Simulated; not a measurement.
# Au2Sc2O3, r2SCAN: a self-consistent calculation at fixed positions

Program: an electronic-structure code (development build), plane waves with its own PAW datasets. The cell is a crystal's, with a point defect. It was generated, and needn't be a real material.

## Input

Lengths are in Å, energies in eV and positions fractional. Keys for the starting density, mixing and convergence are left out.

```yaml
crystal:
  lattice:
    - [1.72255, 2.869227, 0.009706]
    - [-1.660999, 2.833691, 0.007728]
    - [0.007538, 0.038371, 12.652166]
  atoms:
    - { symbol: Au, position: [0.314683, 0.337029, 0.251978] }
    - { symbol: Au, position: [0.637615, 0.684331, 0.753373] }
    - { symbol: Sc, position: [0.02531, 0.003066, 0.997231] }
    - { symbol: Sc, position: [0.995899, 0.992526, 0.498615] }
    - { symbol: O, position: [0.329139, 0.334215, 0.086142] }
    - { symbol: O, position: [0.328938, 0.360527, 0.419328] }
    - { symbol: O, position: [0.681215, 0.657837, 0.924251] }
kpoints:
  mp_grid: { grid: [6, 6, 2], shift: [0.0, 0.5, 0.5] }
magnetization:
  spin_polarized: false
scf:
  occupations: { method: fermi_dirac }
  lower_state_search: "off"
hamiltonian:
  pseudopotentials: { kind: paw }
  xc: r2scan
total_charge: 1
basis:
  ecutwfc: 500
```

## Result

- Free energy: -32328.7383 eV per cell, -4618.3912 eV per atom (its zero depends on the PAW datasets)
- Energy extrapolated to zero smearing: -32328.6935 eV per cell
- Valence electrons: 77
- k-points at the start of the run: 36
- Spin: not polarised

Electrons near each atom are the smooth valence density's integral over a sphere (radii in Å: Au 1.40, Sc 1.40, O 0.95). The spheres may overlap, only waves up to 11 Å⁻¹ are summed, and the values aren't ionic charges.

| Atom | Electrons |
|---|---|
| Au 1 | 17.61 |
| Au 2 | 17.48 |
| Sc 3 | 9.65 |
| Sc 4 | 9.36 |
| O 5 | 5.64 |
| O 6 | 5.66 |
| O 7 | 5.69 |

Long-wave Fourier components of the smooth valence density, as its integral over the cell times exp(-iG·r), in electrons:

| h k l | d, Å | Re | Im |
|---|---|---|---|
| 0 0 1 | 12.652 | 5.43 | -3.11 |
| 0 0 2 | 6.326 | -6.26 | 5.95 |
| 0 0 3 | 4.217 | 0.06 | -5.05 |
| 0 0 4 | 3.163 | 31.3 | 3.87 |
| 1 0 0 | 2.937 | -5.95 | -6.29 |
| 0 1 0 | 2.883 | -5.79 | -2.51 |
| 1 0 1 | 2.864 | -26.1 | 1.21 |
| 1 0 -1 | 2.858 | 22.6 | 4.41 |
| 1 1 0 | 2.851 | -5.71 | 2.40 |
| 0 1 1 | 2.812 | -26.1 | 5.53 |
| 0 1 -1 | 2.809 | 23.0 | 0.17 |
| 1 1 1 | 2.785 | 21.5 | -2.93 |
| 1 1 -1 | 2.778 | -26.6 | -7.74 |
| 1 0 2 | 2.668 | 15.8 | -1.99 |

This state isn't known to be the ground state.
